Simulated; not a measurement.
# Mg3Gd3Ni3, r2SCAN: a self-consistent calculation at fixed positions

Program: an electronic-structure code (development build), plane waves with its own PAW datasets. The cell is a known structure type with other elements put in, then strained and with its atoms displaced. It was generated, and needn't be a real material.

## Input

Lengths are in Å, energies in eV and positions fractional. Keys for the starting density, mixing and convergence are left out.

```yaml
crystal:
  lattice:
    - [7.443344, 0.056227, 0.015375]
    - [-3.672978, 6.310727, 0.041552]
    - [0.008521, 0.031512, 4.077046]
  atoms:
    - { symbol: Mg, position: [0.76526, 0.029293, 0.500691] }
    - { symbol: Mg, position: [0.225679, 0.229057, 0.495567] }
    - { symbol: Mg, position: [0.012723, 0.754322, 0.52215] }
    - { symbol: Gd, position: [0.412158, 0.984313, 0.998784] }
    - { symbol: Gd, position: [0.593132, 0.587697, 0.010355] }
    - { symbol: Gd, position: [0.022395, 0.406873, 0.973049] }
    - { symbol: Ni, position: [0.004592, 0.017223, 0.034335] }
    - { symbol: Ni, position: [0.34007, 0.657929, 0.505427] }
    - { symbol: Ni, position: [0.651517, 0.343982, 0.486035] }
kpoints:
  mp_grid: { grid: [3, 3, 5], shift: [0.0, 0.0, 0.0] }
magnetization:
  spin_polarized: false
scf:
  occupations: { method: gaussian, width: 0.0316 }
  lower_state_search: standard
hamiltonian:
  pseudopotentials: { kind: paw }
  xc: r2scan
basis:
  ecutwfc: 500
```

## Result

- Free energy: -51331.0903 eV per cell, -5703.4545 eV per atom (its zero depends on the PAW datasets)
- Energy extrapolated to zero smearing: -51331.0896 eV per cell
- Valence electrons: 138
- k-points at the start of the run: 23
- Spin: not polarised

Electrons near each atom are the smooth valence density's integral over a sphere (radii in Å: Mg 1.40, Gd 1.40, Ni 1.38). The spheres may overlap, only waves up to 11 Å⁻¹ are summed, and the values aren't ionic charges.

| Atom | Electrons |
|---|---|
| Mg 1 | 9.02 |
| Mg 2 | 9.09 |
| Mg 3 | 8.96 |
| Gd 4 | 15.85 |
| Gd 5 | 15.83 |
| Gd 6 | 15.90 |
| Ni 7 | 17.57 |
| Ni 8 | 17.52 |
| Ni 9 | 17.45 |

Long-wave Fourier components of the smooth valence density, as its integral over the cell times exp(-iG·r), in electrons:

| h k l | d, Å | Re | Im |
|---|---|---|---|
| 1 0 0 | 6.461 | -1.54 | -3.42 |
| 1 -1 0 | 6.376 | 1.56 | 4.09 |
| 0 1 0 | 6.338 | -2.27 | -2.23 |
| 0 0 1 | 4.077 | -0.90 | -1.78 |
| 2 -1 0 | 3.721 | 25.3 | 14.2 |
| 1 1 0 | 3.699 | 24.4 | -12.3 |
| 1 -2 0 | 3.651 | 15.9 | -2.77 |
| 1 0 1 | 3.466 | 14.8 | 0.18 |
| 0 1 1 | 3.453 | 12.0 | -2.95 |
| 1 -1 -1 | 3.441 | 13.1 | 8.84 |
| 1 0 -1 | 3.430 | 10.9 | -1.54 |
| 1 -1 1 | 3.428 | 9.68 | -2.09 |
| 0 1 -1 | 3.405 | 15.2 | 4.13 |
| 2 0 0 | 3.231 | 16.7 | -6.78 |

This state isn't known to be the ground state.
